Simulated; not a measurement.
# Cl5Ga2, a composed functional: a self-consistent calculation at fixed positions

Program: an electronic-structure code (development build), plane waves with its own PAW datasets. The cell is a crystal's, with a point defect. It was generated, and needn't be a real material.

## Input

Lengths are in Å, energies in eV and positions fractional. Keys for the starting density, mixing and convergence are left out.

```yaml
crystal:
  lattice:
    - [0.019104, 6.938335, 0.02078]
    - [5.998755, -3.452519, 0.008064]
    - [-1.879854, 3.446624, -5.697419]
  atoms:
    - { symbol: Cl, position: [0.733943, 0.017849, 0.002153] }
    - { symbol: Cl, position: [0.24885, 0.013436, 0.018724] }
    - { symbol: Cl, position: [0.293834, 0.202988, 0.566669] }
    - { symbol: Cl, position: [0.181896, 0.605271, 0.202337] }
    - { symbol: Cl, position: [0.83393, 0.44451, 0.808998] }
    - { symbol: Ga, position: [0.373526, 0.88064, 0.17847] }
    - { symbol: Ga, position: [0.654686, 0.102361, 0.776498] }
kpoints:
  mp_grid: { grid: [2, 2, 2], shift: [0, 0, 0] }
magnetization:
  spin_polarized: false
scf:
  occupations: { method: fermi_dirac, width: 0.0857 }
hamiltonian:
  pseudopotentials: { kind: paw }
  xc:
    exchange: pbe
    correlation: pbe
    exx: { coeff: 0.214, omega: 0.321 }
basis:
  ecutwfc: 420
```

## Result

The hybrid ran on the mesh above. Its free energy and density were then corrected to a 3×3×3 mesh, by adding the change that a PBE run showed between the two meshes.

- Free energy: -12969.7874 eV per cell, -1852.8268 eV per atom (its zero depends on the PAW datasets)
- Valence electrons: 61
- k-points at the start of the run: 8
- Spin: not polarised

Electrons near each atom are the smooth valence density's integral over a sphere (radii in Å: Cl 1.28, Ga 1.40). The spheres may overlap, only waves up to 11 Å⁻¹ are summed, and the values aren't ionic charges.

| Atom | Electrons |
|---|---|
| Cl 1 | 6.35 |
| Cl 2 | 6.23 |
| Cl 3 | 6.16 |
| Cl 4 | 6.73 |
| Cl 5 | 6.34 |
| Ga 6 | 13.19 |
| Ga 7 | 12.26 |

Long-wave Fourier components of the smooth valence density, as its integral over the cell times exp(-iG·r), in electrons:

| h k l | d, Å | Re | Im |
|---|---|---|---|
| 0 0 1 | 5.702 | 16.6 | 2.60 |
| 0 1 0 | 5.698 | 20.4 | -4.35 |
| 1 0 0 | 5.675 | -11.1 | -4.75 |
| 1 -1 1 | 5.633 | -12.4 | 4.83 |
| 1 -1 0 | 4.940 | -26.2 | -1.21 |
| 1 0 1 | 4.932 | -25.2 | 3.80 |
| 0 1 -1 | 4.878 | -9.10 | 5.53 |
| 0 1 1 | 3.512 | 26.2 | 5.91 |
| 1 0 -1 | 3.482 | 17.9 | 1.70 |
| 1 1 0 | 3.477 | -4.01 | -0.14 |
| 2 -1 1 | 3.469 | 22.9 | -1.41 |
| 1 -2 1 | 3.460 | 0.85 | -1.10 |
| 1 -1 2 | 3.459 | 20.8 | -2.00 |
| 1 -1 -1 | 2.989 | -11.2 | 0.42 |

This state isn't known to be the ground state.
